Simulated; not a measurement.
# Bi2O6Al2, r2SCAN: a self-consistent calculation at fixed positions

Program: an electronic-structure code (development build), plane waves with its own PAW datasets. The cell is strained, with displaced atoms. It was generated, and needn't be a real material. It carries a charge of +1 e.

## Input

Lengths are in Å, energies in eV and positions fractional. Keys for the starting density, mixing and convergence are left out.

```yaml
crystal:
  lattice:
    - [2.68494, 4.68384, -0.056457]
    - [-2.725712, 4.70738, -0.009351]
    - [-0.025532, -3.161962, 4.390016]
  atoms:
    - { symbol: Bi, position: [0.995955, 0.976218, 0.967906] }
    - { symbol: Bi, position: [0.514087, 0.48854, 0.485959] }
    - { symbol: O, position: [0.468587, 0.469501, 0.903358] }
    - { symbol: O, position: [0.939203, 0.522214, 0.89375] }
    - { symbol: O, position: [0.422393, 0.938009, 0.861889] }
    - { symbol: O, position: [0.434492, 0.967953, 0.383681] }
    - { symbol: O, position: [0.925409, 0.007578, 0.363712] }
    - { symbol: O, position: [0.0045, 0.426857, 0.357608] }
    - { symbol: Al, position: [0.198786, 0.243027, 0.672605] }
    - { symbol: Al, position: [0.701717, 0.773772, 0.185837] }
kpoints:
  mp_grid: { grid: [4, 4, 4], shift: [0.0, 0.5, 0.5] }
magnetization:
  spin_polarized: false
scf:
  occupations: { method: fermi_dirac }
  lower_state_search: "off"
hamiltonian:
  pseudopotentials: { kind: paw }
  xc: r2scan
total_charge: 1
basis:
  ecutwfc: 500
```

## Result

- Free energy: -29330.8319 eV per cell, -2933.0832 eV per atom (its zero depends on the PAW datasets)
- Energy extrapolated to zero smearing: -29330.7492 eV per cell
- Valence electrons: 71
- k-points at the start of the run: 32
- Spin: not polarised

Electrons near each atom are the smooth valence density's integral over a sphere (radii in Å: Bi 1.40, O 0.95, Al 1.40). The spheres may overlap, only waves up to 11 Å⁻¹ are summed, and the values aren't ionic charges.

| Atom | Electrons |
|---|---|
| Bi 1 | 12.55 |
| Bi 2 | 12.52 |
| O 3 | 5.68 |
| O 4 | 5.76 |
| O 5 | 5.76 |
| O 6 | 5.76 |
| O 7 | 5.82 |
| O 8 | 5.68 |
| Al 9 | 3.56 |
| Al 10 | 3.76 |

Long-wave Fourier components of the smooth valence density, as the integral over the cell of the density times exp(-iG·r), in electrons:

| h k l | d, Å | Re | Im |
|---|---|---|---|
| 0 1 0 | 4.440 | 0.37 | 1.00 |
| 1 1 -1 | 4.440 | 0.14 | 1.09 |
| 1 0 0 | 4.368 | 0.24 | -0.24 |
| 0 0 1 | 4.367 | 0.96 | -0.19 |
| 1 0 -1 | 3.844 | 9.62 | 3.69 |
| 0 1 -1 | 3.807 | 11.0 | 7.99 |
| 1 1 0 | 3.791 | 9.59 | -5.07 |
| 1 2 -1 | 2.720 | 6.22 | -1.01 |
| 1 -1 0 | 2.705 | 6.50 | -1.04 |
| 1 1 -2 | 2.705 | 9.72 | 3.68 |
| 2 1 -1 | 2.699 | 5.05 | -2.33 |
| 0 1 1 | 2.699 | 4.07 | 0.30 |
| 1 0 1 | 2.654 | 10.1 | -4.83 |
| 1 -1 -1 | 2.318 | -3.04 | -3.57 |

This state isn't known to be the ground state.
